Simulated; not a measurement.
# Rh2Si2Ca, PBE: a self-consistent calculation at fixed positions

Program: an electronic-structure code (development build), plane waves with its own PAW datasets. The cell is a known structure type with other elements put in, then strained and with its atoms displaced. It was generated, and needn't be a real material.

## Input

Lengths are in Å, energies in eV and positions fractional. Keys for the starting density, mixing and convergence are left out.

```yaml
crystal:
  lattice:
    - [-0.025799, 4.04842, 0.059229]
    - [4.075482, -0.025799, 0.127408]
    - [1.870303, 1.939469, -5.089909]
  atoms:
    - { symbol: Rh, position: [0.224249, 0.766972, 0.501391] }
    - { symbol: Rh, position: [0.749078, 0.239553, 0.506628] }
    - { symbol: Si, position: [0.360105, 0.358703, 0.258418] }
    - { symbol: Si, position: [0.635113, 0.640746, 0.741557] }
    - { symbol: Ca, position: [0.997551, 0.005247, 0.988922] }
kpoints:
  mp_grid: { grid: [5, 5, 4], shift: [0.0, 0.0, 0.0] }
magnetization:
  spin_polarized: false
scf:
  occupations: { method: fermi_dirac }
  lower_state_search: "off"
hamiltonian:
  pseudopotentials: { kind: paw }
  xc: pbe
basis:
  ecutwfc: 420
```

## Result

- Free energy: -15898.8917 eV per cell, -3179.7783 eV per atom (its zero depends on the PAW datasets)
- Energy extrapolated to zero smearing: -15898.8640 eV per cell
- Valence electrons: 52
- k-points at the start of the run: 51
- Spin: not polarised

Electrons near each atom are the smooth valence density's integral over a sphere (radii in Å: Rh 1.40, Si 1.40, Ca 1.40). The spheres may overlap, only waves up to 11 Å⁻¹ are summed, and the values aren't ionic charges.

| Atom | Electrons |
|---|---|
| Rh 1 | 16.57 |
| Rh 2 | 16.56 |
| Si 3 | 3.73 |
| Si 4 | 3.83 |
| Ca 5 | 8.49 |

Long-wave Fourier components of the smooth valence density, as its integral over the cell times exp(-iG·r), in electrons:

| h k l | d, Å | Re | Im |
|---|---|---|---|
| 0 0 1 | 5.174 | -21.3 | 1.28 |
| 0 1 0 | 3.869 | 6.62 | -0.27 |
| 1 0 0 | 3.807 | 6.33 | 0.24 |
| 1 0 1 | 3.732 | 1.68 | 0.38 |
| 0 1 1 | 3.711 | 2.28 | 0.32 |
| 1 -1 0 | 2.890 | -13.0 | -1.87 |
| 1 1 1 | 2.850 | -13.3 | -0.48 |
| 0 1 -1 | 2.715 | 4.36 | -0.53 |
| 1 0 -1 | 2.664 | 4.98 | -0.39 |
| 1 0 2 | 2.588 | 7.80 | 0.83 |
| 0 0 2 | 2.587 | 22.0 | -0.26 |
| 1 1 0 | 2.566 | 23.0 | 1.08 |
| 0 1 2 | 2.555 | 6.61 | 0.44 |
| 1 -1 1 | 2.548 | 22.6 | 2.00 |

This state isn't known to be the ground state.
